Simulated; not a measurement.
# Sr4N8Si4, a composed functional: a self-consistent calculation at fixed positions

Program: an electronic-structure code (development build), plane waves with its own PAW datasets. The cell is strained, with displaced atoms. It was generated, and needn't be a real material.

## Input

Lengths are in Å, energies in eV and positions fractional. Keys for the starting density, mixing and convergence are left out.

```yaml
crystal:
  lattice:
    - [6.210566, 0.024024, 0.006507]
    - [0.029405, 7.591187, -0.029308]
    - [-2.275065, -0.029026, 5.05996]
  atoms:
    - { symbol: Sr, position: [0.340967, 0.567709, 0.156608] }
    - { symbol: Sr, position: [0.685354, 0.088382, 0.358053] }
    - { symbol: Sr, position: [0.649819, 0.434395, 0.809263] }
    - { symbol: Sr, position: [0.339088, 0.909855, 0.647284] }
    - { symbol: "N", position: [0.213594, 0.589105, 0.578298] }
    - { symbol: "N", position: [0.800396, 0.109431, 0.900896] }
    - { symbol: "N", position: [0.737902, 0.394877, 0.410732] }
    - { symbol: "N", position: [0.227741, 0.9023, 0.133244] }
    - { symbol: Si, position: [0.139665, 0.14522, 0.088278] }
    - { symbol: Si, position: [0.893219, 0.6289, 0.420719] }
    - { symbol: Si, position: [0.901997, 0.858797, 0.955827] }
    - { symbol: Si, position: [0.091886, 0.369004, 0.544443] }
    - { symbol: "N", position: [0.185074, 0.220369, 0.376884] }
    - { symbol: "N", position: [0.728352, 0.703055, 0.087723] }
    - { symbol: "N", position: [0.73176, 0.756714, 0.605908] }
    - { symbol: "N", position: [0.230582, 0.262146, 0.885622] }
kpoints:
  mp_grid: { grid: [3, 3, 4], shift: [0.0, 0.0, 0.0] }
magnetization:
  spin_polarized: false
scf:
  occupations: { method: fermi_dirac, width: 0.0153 }
  lower_state_search: "off"
hamiltonian:
  pseudopotentials: { kind: paw }
  xc: { exchange: b88, correlation: pbe }
basis:
  ecutwfc: 420
```

## Result

- Free energy: -19877.4526 eV per cell, -1242.3408 eV per atom (its zero depends on the PAW datasets)
- Energy extrapolated to zero smearing: -19877.4526 eV per cell
- Valence electrons: 96
- k-points at the start of the run: 19
- Spin: not polarised

Electrons near each atom are the smooth valence density's integral over a sphere (radii in Å: Sr 1.40, N 1.02, Si 1.40). The spheres may overlap, only waves up to 11 Å⁻¹ are summed, and the values aren't ionic charges.

| Atom | Electrons |
|---|---|
| Sr 1 | 8.08 |
| Sr 2 | 8.10 |
| Sr 3 | 8.13 |
| Sr 4 | 8.05 |
| N 5 | 4.99 |
| N 6 | 4.83 |
| N 7 | 4.86 |
| N 8 | 4.91 |
| Si 9 | 5.49 |
| Si 10 | 4.58 |
| Si 11 | 4.15 |
| Si 12 | 4.92 |
| N 13 | 5.23 |
| N 14 | 4.93 |
| N 15 | 4.82 |
| N 16 | 5.00 |

Long-wave Fourier components of the smooth valence density, as the integral over the cell of the density times exp(-iG·r), in electrons:

| h k l | d, Å | Re | Im |
|---|---|---|---|
| 0 1 0 | 7.591 | -2.40 | -0.76 |
| 1 0 0 | 5.667 | -3.61 | 0.43 |
| 0 0 1 | 5.062 | -2.89 | -0.93 |
| 1 0 -1 | 4.901 | 2.46 | 0.41 |
| 1 1 0 | 4.550 | 2.76 | -4.86 |
| 1 -1 0 | 4.533 | 2.66 | 2.02 |
| 0 1 -1 | 4.227 | 2.28 | 1.49 |
| 0 1 1 | 4.196 | 1.17 | -0.76 |
| 1 1 -1 | 4.138 | 3.25 | 1.61 |
| 1 -1 -1 | 4.097 | 8.37 | -0.18 |
| 0 2 0 | 3.795 | 1.43 | -2.75 |
| 1 0 1 | 3.183 | -1.91 | -2.27 |
| 1 2 0 | 3.159 | -3.66 | -3.17 |
| 1 -2 0 | 3.148 | -9.26 | 1.81 |

This state isn't known to be the ground state.
